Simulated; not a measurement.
# Th2Mg4, PBE: a self-consistent calculation at fixed positions

Program: an electronic-structure code (development build), plane waves with its own PAW datasets. The cell is disordered. It was generated, and needn't be a real material.

## Input

Lengths are in Å, energies in eV and positions fractional. Keys for the starting density, mixing and convergence are left out.

```yaml
crystal:
  lattice:
    - [5.827389, 0.111714, -0.47073]
    - [-1.119428, 6.384268, 1.270791]
    - [0.033225, 0.019494, 4.51046]
  atoms:
    - { symbol: Th, position: [0.331646, 0.099085, 0.667569] }
    - { symbol: Th, position: [0.205626, 0.551533, 0.82956] }
    - { symbol: Mg, position: [0.849543, 0.246011, 0.50652] }
    - { symbol: Mg, position: [0.475037, 0.818814, 0.268398] }
    - { symbol: Mg, position: [0.858204, 0.63793, 0.26174] }
    - { symbol: Mg, position: [0.821975, 0.842851, 0.704774] }
kpoints:
  mp_grid: { grid: [3, 3, 4], shift: [0.5, 0.0, 0.5] }
magnetization:
  spin_polarized: false
scf:
  occupations: { method: fermi_dirac }
  lower_state_search: "off"
hamiltonian:
  pseudopotentials: { kind: paw }
  xc: pbe
basis:
  ecutwfc: 420
```

## Result

- Free energy: -34158.2302 eV per cell, -5693.0384 eV per atom (its zero depends on the PAW datasets)
- Energy extrapolated to zero smearing: -34158.1380 eV per cell
- Valence electrons: 64
- k-points at the start of the run: 18
- Spin: not polarised

Electrons near each atom are the smooth valence density's integral over a sphere (radii in Å: Th 1.40, Mg 1.40). The spheres may overlap, only waves up to 11 Å⁻¹ are summed, and the values aren't ionic charges.

| Atom | Electrons |
|---|---|
| Th 1 | 8.57 |
| Th 2 | 8.58 |
| Mg 3 | 9.08 |
| Mg 4 | 9.15 |
| Mg 5 | 9.14 |
| Mg 6 | 9.18 |

Long-wave Fourier components of the smooth valence density, as its integral over the cell times exp(-iG·r), in electrons:

| h k l | d, Å | Re | Im |
|---|---|---|---|
| 0 1 0 | 6.399 | 1.93 | 11.3 |
| 1 0 0 | 5.761 | 4.09 | 4.97 |
| 1 -1 0 | 4.656 | -4.81 | 3.68 |
| 0 0 1 | 4.420 | -12.3 | 3.78 |
| 0 1 1 | 4.002 | 1.93 | 12.8 |
| 1 1 0 | 3.986 | -12.7 | -2.05 |
| 1 0 -1 | 3.580 | -9.11 | -13.7 |
| 1 -1 -1 | 3.517 | 4.32 | -8.45 |
| 1 0 1 | 3.438 | 2.60 | -3.21 |
| 0 1 -1 | 3.356 | -12.9 | 1.40 |
| 0 2 0 | 3.200 | -11.3 | -1.77 |
| 1 1 1 | 3.097 | -16.9 | 8.69 |
| 1 -2 0 | 3.002 | 3.05 | -6.11 |
| 1 -1 1 | 2.964 | 1.18 | 6.06 |

This state isn't known to be the ground state.
